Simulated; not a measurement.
# Cu2P2Sr, PBE: a self-consistent calculation at fixed positions

Program: an electronic-structure code (development build), plane waves with its own PAW datasets. The cell is a known structure type with other elements put in, at an estimated volume. It was generated, and needn't be a real material.

## Input

Lengths are in Å, energies in eV and positions fractional. Keys for the starting density, mixing and convergence are left out.

```yaml
crystal:
  lattice:
    - [0.0, 4.28955, 0.0]
    - [4.28955, 0.0, 0.0]
    - [2.144775, 2.144775, -5.106607]
  atoms:
    - { symbol: Cu, position: [0.75, 0.25, 0.5] }
    - { symbol: Cu, position: [0.25, 0.75, 0.5] }
    - { symbol: P, position: [0.379, 0.379, 0.242] }
    - { symbol: P, position: [0.621, 0.621, 0.758] }
    - { symbol: Sr, position: [0.0, 0.0, 0.0] }
kpoints:
  mp_grid: { grid: [5, 5, 4], shift: [0.0, 0.0, 0.0] }
magnetization:
  spin_polarized: false
scf:
  occupations: { method: fermi_dirac }
  lower_state_search: "off"
hamiltonian:
  pseudopotentials: { kind: paw }
  xc: pbe
basis:
  ecutwfc: 420
```

## Result

- Free energy: -18308.5369 eV per cell, -3661.7074 eV per atom (its zero depends on the PAW datasets)
- Energy extrapolated to zero smearing: -18308.5107 eV per cell
- Valence electrons: 58
- k-points at the start of the run: 33
- Spin: not polarised

Electrons near each atom are the smooth valence density's integral over a sphere (radii in Å: Cu 1.40, P 1.39, Sr 1.40). The spheres may overlap, only waves up to 11 Å⁻¹ are summed, and the values aren't ionic charges.

| Atom | Electrons |
|---|---|
| Cu 1 | 18.51 |
| Cu 2 | 18.51 |
| P 3 | 4.52 |
| P 4 | 4.52 |
| Sr 5 | 8.06 |

Long-wave Fourier components of the smooth valence density, as its integral over the cell times exp(-iG·r), in electrons:

| h k l | d, Å | Re | Im |
|---|---|---|---|
| 0 0 1 | 5.107 | -26.7 | 0.00 |
| 0 1 0 | 3.955 | 2.02 | 0.00 |
| 0 1 1 | 3.955 | 2.02 | 0.00 |
| 1 0 0 | 3.955 | 2.02 | 0.00 |
| 1 0 1 | 3.955 | 2.02 | 0.00 |
| 1 1 1 | 3.033 | -21.1 | 0.00 |
| 1 -1 0 | 3.033 | -21.1 | 0.00 |
| 0 1 2 | 2.667 | 5.68 | 0.00 |
| 0 1 -1 | 2.667 | 5.68 | 0.00 |
| 1 0 2 | 2.667 | 5.68 | 0.00 |
| 1 0 -1 | 2.667 | 5.68 | 0.00 |
| 1 1 0 | 2.608 | 31.1 | 0.00 |
| 1 1 2 | 2.608 | 31.1 | 0.00 |
| 1 -1 1 | 2.608 | 31.1 | 0.00 |

This state isn't known to be the ground state.
